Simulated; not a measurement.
# Ti4O8H8, PBE +U: a self-consistent calculation at fixed positions

Program: an electronic-structure code (development build), plane waves with its own PAW datasets. The cell is a known structure type with other elements put in, at an estimated volume. It was generated, and needn't be a real material.

## Input

Lengths are in Å, energies in eV and positions fractional. Keys for the starting density, mixing and convergence are left out.

```yaml
crystal:
  lattice:
    - [4.9636338, 0.0, 0.0]
    - [0.0, 8.80448456, 0.0]
    - [0.0, 0.0, 3.01685754]
  atoms:
    - { symbol: Ti, position: [0.0, 0.0, 0.0] }
    - { symbol: Ti, position: [0.0, 0.5, 0.0] }
    - { symbol: Ti, position: [0.5, 0.25, 0.5] }
    - { symbol: Ti, position: [0.5, 0.75, 0.5] }
    - { symbol: O, position: [0.353, 0.1215, 0.0] }
    - { symbol: O, position: [0.353, 0.6215, 0.0] }
    - { symbol: O, position: [0.647, 0.3785, 0.0] }
    - { symbol: O, position: [0.647, 0.8785, 0.0] }
    - { symbol: O, position: [0.853, 0.1285, 0.5] }
    - { symbol: O, position: [0.853, 0.6285, 0.5] }
    - { symbol: O, position: [0.147, 0.3715, 0.5] }
    - { symbol: O, position: [0.147, 0.8715, 0.5] }
    - { symbol: H, position: [0.5219, 0.02075, 0.0] }
    - { symbol: H, position: [0.5219, 0.52075, 0.0] }
    - { symbol: H, position: [0.4781, 0.47925, 0.0] }
    - { symbol: H, position: [0.4781, 0.97925, 0.0] }
    - { symbol: H, position: [0.0219, 0.22925, 0.5] }
    - { symbol: H, position: [0.0219, 0.72925, 0.5] }
    - { symbol: H, position: [0.9781, 0.27075, 0.5] }
    - { symbol: H, position: [0.9781, 0.77075, 0.5] }
kpoints:
  mp_grid: { grid: [4, 2, 6], shift: [0.0, 0.0, 0.0] }
magnetization:
  spin_polarized: true
scf:
  occupations: { method: fermi_dirac }
hamiltonian:
  pseudopotentials: { kind: paw }
  xc: pbe
  hubbard:
    projectors: all-electron-ortho-atomic
    sites: [{ species: Ti, l: d, u_eff: 1.62 }]
basis:
  ecutwfc: 420
```

## Result

- Free energy: -14629.8057 eV per cell, -731.4903 eV per atom (its zero depends on the PAW datasets)
- Energy extrapolated to zero smearing: -14629.7493 eV per cell
- Valence electrons: 104
- k-points at the start of the run: 28 (the crystal's symmetry wasn't imposed)
- Spin: collinear
- Total spin moment of the cell: about 0.0 μB

Electrons near each atom are the smooth valence density's integral over a sphere (radii in Å: Ti 1.40, O 0.95, H 0.66). The spheres may overlap, only waves up to 11 Å⁻¹ are summed, and the values aren't ionic charges. The spin moments are the program's own, from other spheres that don't overlap.

| Atom | Electrons | Spin moment, μB |
|---|---|---|
| Ti 1 | 11.77 | -0.98 |
| Ti 2 | 11.77 | 0.98 |
| Ti 3 | 11.77 | -0.98 |
| Ti 4 | 11.77 | 0.98 |
| O 5 | 5.84 | 0.06 |
| O 6 | 5.84 | -0.06 |
| O 7 | 5.84 | 0.06 |
| O 8 | 5.84 | -0.06 |
| O 9 | 5.84 | 0.06 |
| O 10 | 5.84 | -0.06 |
| O 11 | 5.84 | -0.06 |
| O 12 | 5.84 | 0.06 |
| H 13 | 1.29 | 0.00 |
| H 14 | 1.29 | 0.00 |
| H 15 | 1.29 | 0.00 |
| H 16 | 1.29 | 0.00 |
| H 17 | 1.29 | 0.00 |
| H 18 | 1.29 | 0.00 |
| H 19 | 1.29 | 0.00 |
| H 20 | 1.29 | 0.00 |

Long-wave Fourier components of the smooth valence density, as its integral over the cell times exp(-iG·r), in electrons:

| h k l | d, Å | Re | Im |
|---|---|---|---|
| 1 2 0 | 3.293 | 25.5 | 0.00 |
| 1 -2 0 | 3.293 | 25.5 | 0.00 |
| 0 1 1 | 2.854 | -0.02 | 0.02 |
| 0 1 -1 | 2.854 | 0.02 | -0.02 |
| 1 0 1 | 2.578 | 2.39 | 0.00 |
| 1 0 -1 | 2.578 | 2.39 | 0.00 |
| 0 2 1 | 2.489 | 30.7 | 0.00 |
| 0 2 -1 | 2.489 | 30.7 | 0.00 |
| 2 0 0 | 2.482 | 20.8 | -0.02 |
| 1 1 1 | 2.474 | -0.02 | 0.00 |
| 1 1 -1 | 2.474 | 0.02 | 0.00 |
| 1 -1 1 | 2.474 | 0.00 | -0.02 |
| 1 -1 -1 | 2.474 | 0.00 | 0.02 |
| 1 2 1 | 2.225 | -22.1 | -0.01 |

This state isn't known to be the ground state.
